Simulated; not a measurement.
# As2Ta2I2, r2SCAN: a self-consistent calculation at fixed positions

Program: an electronic-structure code (development build), plane waves with its own PAW datasets. The cell is a known structure type with other elements put in, at an estimated volume. It was generated, and needn't be a real material.

## Input

Lengths are in Å, energies in eV and positions fractional. Keys for the starting density, mixing and convergence are left out.

```yaml
crystal:
  lattice:
    - [4.08905, 0.0, 0.0]
    - [0.0, 4.08905, 0.0]
    - [0.0, 0.0, 7.208325]
  atoms:
    - { symbol: As, position: [0.0, 0.5, 0.132] }
    - { symbol: As, position: [0.5, 0.0, 0.868] }
    - { symbol: Ta, position: [0.0, 0.0, 0.0] }
    - { symbol: Ta, position: [0.5, 0.5, 0.0] }
    - { symbol: I, position: [0.0, 0.5, 0.667] }
    - { symbol: I, position: [0.5, 0.0, 0.333] }
kpoints:
  mp_grid: { grid: [5, 5, 3], shift: [0.5, 0.5, 0.0] }
magnetization:
  spin_polarized: false
scf:
  occupations: { method: fermi_dirac }
  lower_state_search: "off"
hamiltonian:
  pseudopotentials: { kind: paw }
  xc: r2scan
basis:
  ecutwfc: 500
```

## Result

- Free energy: -44666.6320 eV per cell, -7444.4387 eV per atom (its zero depends on the PAW datasets)
- Energy extrapolated to zero smearing: -44666.5818 eV per cell
- Valence electrons: 90
- k-points at the start of the run: 12
- Spin: not polarised

Electrons near each atom are the smooth valence density's integral over a sphere (radii in Å: As 1.40, Ta 1.40, I 1.40). The spheres may overlap, only waves up to 11 Å⁻¹ are summed, and the values aren't ionic charges.

| Atom | Electrons |
|---|---|
| As 1 | 15.52 |
| As 2 | 15.52 |
| Ta 3 | 12.22 |
| Ta 4 | 12.22 |
| I 5 | 15.16 |
| I 6 | 15.16 |

Long-wave Fourier components of the smooth valence density, as its integral over the cell times exp(-iG·r), in electrons:

| h k l | d, Å | Re | Im |
|---|---|---|---|
| 0 0 1 | 7.208 | 26.2 | 0.00 |
| 0 0 2 | 3.604 | 2.62 | 0.00 |
| 0 1 1 | 3.557 | 0.00 | -3.46 |
| 0 1 -1 | 3.557 | 0.00 | 3.46 |
| 1 0 1 | 3.557 | 0.00 | 3.46 |
| 1 0 -1 | 3.557 | 0.00 | -3.46 |
| 1 1 0 | 2.891 | -26.8 | 0.00 |
| 1 -1 0 | 2.891 | -26.8 | 0.00 |
| 0 1 2 | 2.704 | 0.00 | 34.8 |
| 0 1 -2 | 2.704 | 0.00 | -34.8 |
| 1 0 2 | 2.704 | 0.00 | -34.8 |
| 1 0 -2 | 2.704 | 0.00 | 34.8 |
| 1 1 1 | 2.684 | 7.75 | 0.00 |
| 1 1 -1 | 2.684 | 7.75 | 0.00 |

This state isn't known to be the ground state.
